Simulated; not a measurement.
# LaO3Mn, r2SCAN with spin-orbit coupling: a self-consistent calculation at fixed positions

Program: an electronic-structure code (development build), plane waves with its own PAW datasets. The cell is strained, with displaced atoms. It was generated, and needn't be a real material.

## Input

Lengths are in Å, energies in eV and positions fractional. Keys for the starting density, mixing and convergence are left out.

```yaml
crystal:
  lattice:
    - [4.043351, 0.066433, -0.073881]
    - [0.066433, 3.924683, -0.081619]
    - [-0.073881, -0.081619, 4.016296]
  atoms:
    - { symbol: La, position: [0.991735, 0.990993, 0.024919] }
    - { symbol: O, position: [0.486451, 0.498794, 0.980662] }
    - { symbol: O, position: [0.987477, 0.498729, 0.482969] }
    - { symbol: O, position: [0.496685, 0.99631, 0.471889] }
    - { symbol: Mn, position: [0.521341, 0.511605, 0.46768], spin: 4.5, spin_axis: [-0.01839, -0.02031, 0.99962] }
kpoints:
  mp_grid: { grid: [5, 5, 5], shift: [0.5, 0.0, 0.0] }
magnetization:
  noncollinear: true
  spin_orbit: true
scf:
  occupations: { method: fermi_dirac }
hamiltonian:
  pseudopotentials: { kind: paw_fr }
  xc: r2scan
basis:
  ecutwfc: 500
```

## Result

- Free energy: -11865.8104 eV per cell, -2373.1621 eV per atom (its zero depends on the PAW datasets)
- Energy extrapolated to zero smearing: -11865.7987 eV per cell
- Valence electrons: 44
- k-points at the start of the run: 125
- Spin: spinor wavefunctions
- Total spin moment of the cell: about (-0.1, -0.1, 4.0) μB

Electrons near each atom are the smooth valence density's integral over a sphere (radii in Å: La 1.40, O 0.95, Mn 1.40). The spheres may overlap, only waves up to 11 Å⁻¹ are summed, and the values aren't ionic charges. The spin moments are the program's own, under a smooth weight round each atom that overlaps its neighbours', so an atom can show some of a neighbour's spin and they needn't add up to the total.

| Atom | Electrons | Spin moment (x, y, z), μB |
|---|---|---|
| La 1 | 8.01 | 0.00, 0.00, 0.01 |
| O 2 | 5.70 | -0.01, -0.01, 0.32 |
| O 3 | 5.72 | -0.01, -0.01, 0.33 |
| O 4 | 5.73 | -0.01, -0.01, 0.36 |
| Mn 5 | 15.17 | -0.07, -0.07, 3.52 |

Long-wave Fourier components of the smooth valence density, as the integral over the cell of the density times exp(-iG·r), in electrons:

| h k l | d, Å | Re | Im |
|---|---|---|---|
| 1 0 0 | 4.040 | -11.1 | 1.75 |
| 0 0 1 | 4.012 | -10.9 | -4.17 |
| 0 1 0 | 3.921 | -11.1 | 1.22 |
| 1 0 -1 | 2.899 | 8.62 | -2.95 |
| 0 1 -1 | 2.862 | 8.80 | -1.20 |
| 1 1 0 | 2.860 | 8.96 | -1.83 |
| 1 0 1 | 2.797 | 9.02 | -0.54 |
| 1 -1 0 | 2.769 | 8.87 | -0.58 |
| 0 1 1 | 2.749 | 8.82 | 0.01 |
| 1 1 -1 | 2.391 | 5.68 | 3.50 |
| 1 -1 1 | 2.283 | 4.38 | 0.42 |
| 1 -1 -1 | 2.275 | 4.67 | 1.62 |
| 1 1 1 | 2.271 | 4.20 | 2.17 |
| 2 0 0 | 2.020 | 17.9 | -0.73 |

This state isn't known to be the ground state.
